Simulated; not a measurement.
# I, LC-ωPBE: a self-consistent calculation at fixed positions

Program: an electronic-structure code (development build), plane waves with its own PAW datasets. The system is an isolated atom, molecule or cluster in a periodic box.

## Input

Lengths are in Å, energies in eV and positions fractional. Keys for the starting density, mixing and convergence are left out.

```yaml
crystal:
  lattice:
    - [8.643635, 0.0, 0.0]
    - [0.0, 8.643635, 0.0]
    - [0.0, 0.0, 8.643635]
  atoms:
    - { symbol: I, position: [0.5, 0.5, 0.5], spin: 2.0 }
kpoints:
  mp_grid: { grid: [1, 1, 1], shift: [0, 0, 0] }
magnetization:
  spin_polarized: true
scf:
  occupations: { method: gaussian, width: 0.0122 }
hamiltonian:
  pseudopotentials: { kind: paw }
  xc: lc_wpbe
basis:
  ecutwfc: 420
total_charge: 1
```

## Result

- Free energy: -7502.2560 eV per cell, -7502.2560 eV per atom (its zero depends on the PAW datasets)
- Energy extrapolated to zero smearing: -7502.2560 eV per cell
- Valence electrons: 16
- k-points at the start of the run: 1
- Spin: collinear
- Total spin moment of the cell: about 2.0 μB

Electrons near each atom are the smooth valence density's integral over a sphere (radii in Å: I 1.40). The spheres may overlap, only waves up to 11 Å⁻¹ are summed, and the values aren't ionic charges. The spin moments are the program's own, from other spheres that don't overlap.

| Atom | Electrons | Spin moment, μB |
|---|---|---|
| I 1 | 14.55 | 2.00 |

Long-wave Fourier components of the smooth valence density, as its integral over the cell times exp(-iG·r), in electrons:

| h k l | d, Å | Re | Im |
|---|---|---|---|
| 0 0 1 | 8.644 | -15.0 | 0.00 |
| 0 1 0 | 8.644 | -15.0 | 0.00 |
| 1 0 0 | 8.644 | -15.0 | 0.00 |
| 0 1 1 | 6.112 | 14.2 | 0.00 |
| 0 1 -1 | 6.112 | 14.0 | 0.00 |
| 1 0 1 | 6.112 | 14.2 | 0.00 |
| 1 0 -1 | 6.112 | 14.1 | 0.00 |
| 1 1 0 | 6.112 | 14.1 | 0.00 |
| 1 -1 0 | 6.112 | 14.2 | 0.00 |
| 1 1 1 | 4.990 | -13.4 | 0.00 |
| 1 1 -1 | 4.990 | -13.1 | 0.00 |
| 1 -1 1 | 4.990 | -13.3 | 0.00 |
| 1 -1 -1 | 4.990 | -13.4 | 0.00 |
| 0 0 2 | 4.322 | 12.5 | 0.00 |

This state isn't known to be the ground state.
